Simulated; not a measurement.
# Si2O8Cd2Li4, RPBE: a self-consistent calculation at fixed positions

Program: an electronic-structure code (development build), plane waves with its own PAW datasets. The cell is a known structure type with other elements put in, then strained and with its atoms displaced. It was generated, and needn't be a real material. It carries a charge of +2 e.

## Input

Lengths are in Å, energies in eV and positions fractional. Keys for the starting density, mixing and convergence are left out.

```yaml
crystal:
  lattice:
    - [6.398955, -0.011285, 0.017717]
    - [-0.009296, 5.249045, 0.014568]
    - [0.013688, 0.013662, 5.019074]
  atoms:
    - { symbol: Si, position: [0.480071, 0.137114, 0.033022] }
    - { symbol: Si, position: [0.026204, 0.812534, 0.502597] }
    - { symbol: O, position: [0.521869, 0.213999, 0.365136] }
    - { symbol: O, position: [0.996515, 0.781516, 0.838177] }
    - { symbol: O, position: [0.304285, 0.335275, 0.92174] }
    - { symbol: O, position: [0.226796, 0.647735, 0.425179] }
    - { symbol: O, position: [0.731911, 0.290318, 0.92922] }
    - { symbol: O, position: [0.775121, 0.707541, 0.414443] }
    - { symbol: Cd, position: [0.995455, 0.18291, 0.053405] }
    - { symbol: Cd, position: [0.489396, 0.824912, 0.517982] }
    - { symbol: Li, position: [0.262173, 0.325734, 0.539482] }
    - { symbol: Li, position: [0.224466, 0.696913, 0.02208] }
    - { symbol: Li, position: [0.746925, 0.350278, 0.541101] }
    - { symbol: Li, position: [0.789434, 0.657715, 0.014933] }
    - { symbol: O, position: [0.9905, 0.167773, 0.402585] }
    - { symbol: O, position: [0.497736, 0.81316, 0.939772] }
kpoints:
  mp_grid: { grid: [3, 4, 4], shift: [0.5, 0.0, 0.0] }
magnetization:
  spin_polarized: false
scf:
  occupations: { method: fermi_dirac }
  lower_state_search: "off"
hamiltonian:
  pseudopotentials: { kind: paw }
  xc: rpbe
total_charge: 2
basis:
  ecutwfc: 420
```

## Result

- Free energy: -23199.6496 eV per cell, -1449.9781 eV per atom (its zero depends on the PAW datasets)
- Energy extrapolated to zero smearing: -23199.4748 eV per cell
- Valence electrons: 106
- k-points at the start of the run: 26
- Spin: not polarised

Electrons near each atom are the smooth valence density's integral over a sphere (radii in Å: Si 1.40, O 0.95, Cd 1.40, Li 1.40). The spheres may overlap, only waves up to 11 Å⁻¹ are summed, and the values aren't ionic charges.

| Atom | Electrons |
|---|---|
| Si 1 | 5.49 |
| Si 2 | 5.69 |
| O 3 | 5.69 |
| O 4 | 5.76 |
| O 5 | 5.74 |
| O 6 | 5.86 |
| O 7 | 5.68 |
| O 8 | 5.71 |
| Cd 9 | 19.53 |
| Cd 10 | 19.08 |
| Li 11 | 3.86 |
| Li 12 | 3.96 |
| Li 13 | 3.74 |
| Li 14 | 3.92 |
| O 15 | 5.76 |
| O 16 | 5.67 |

Long-wave Fourier components of the smooth valence density, as the integral over the cell of the density times exp(-iG·r), in electrons:

| h k l | d, Å | Re | Im |
|---|---|---|---|
| 1 0 0 | 6.399 | -0.06 | -0.06 |
| 0 1 0 | 5.249 | 10.8 | 0.32 |
| 0 0 1 | 5.019 | -0.71 | -4.33 |
| 1 -1 0 | 4.065 | -3.05 | 22.2 |
| 1 1 0 | 4.051 | 1.68 | -18.0 |
| 1 0 1 | 3.960 | 22.7 | -3.75 |
| 1 0 -1 | 3.939 | 20.4 | 6.21 |
| 0 1 1 | 3.638 | -8.96 | -25.7 |
| 0 1 -1 | 3.618 | 8.27 | -21.3 |
| 2 0 0 | 3.199 | 23.6 | 4.79 |
| 1 1 1 | 3.164 | 5.65 | -2.52 |
| 1 -1 -1 | 3.160 | 4.39 | 1.72 |
| 1 -1 1 | 3.158 | 13.4 | -2.35 |
| 1 1 -1 | 3.140 | 13.0 | 1.77 |

This state isn't known to be the ground state.
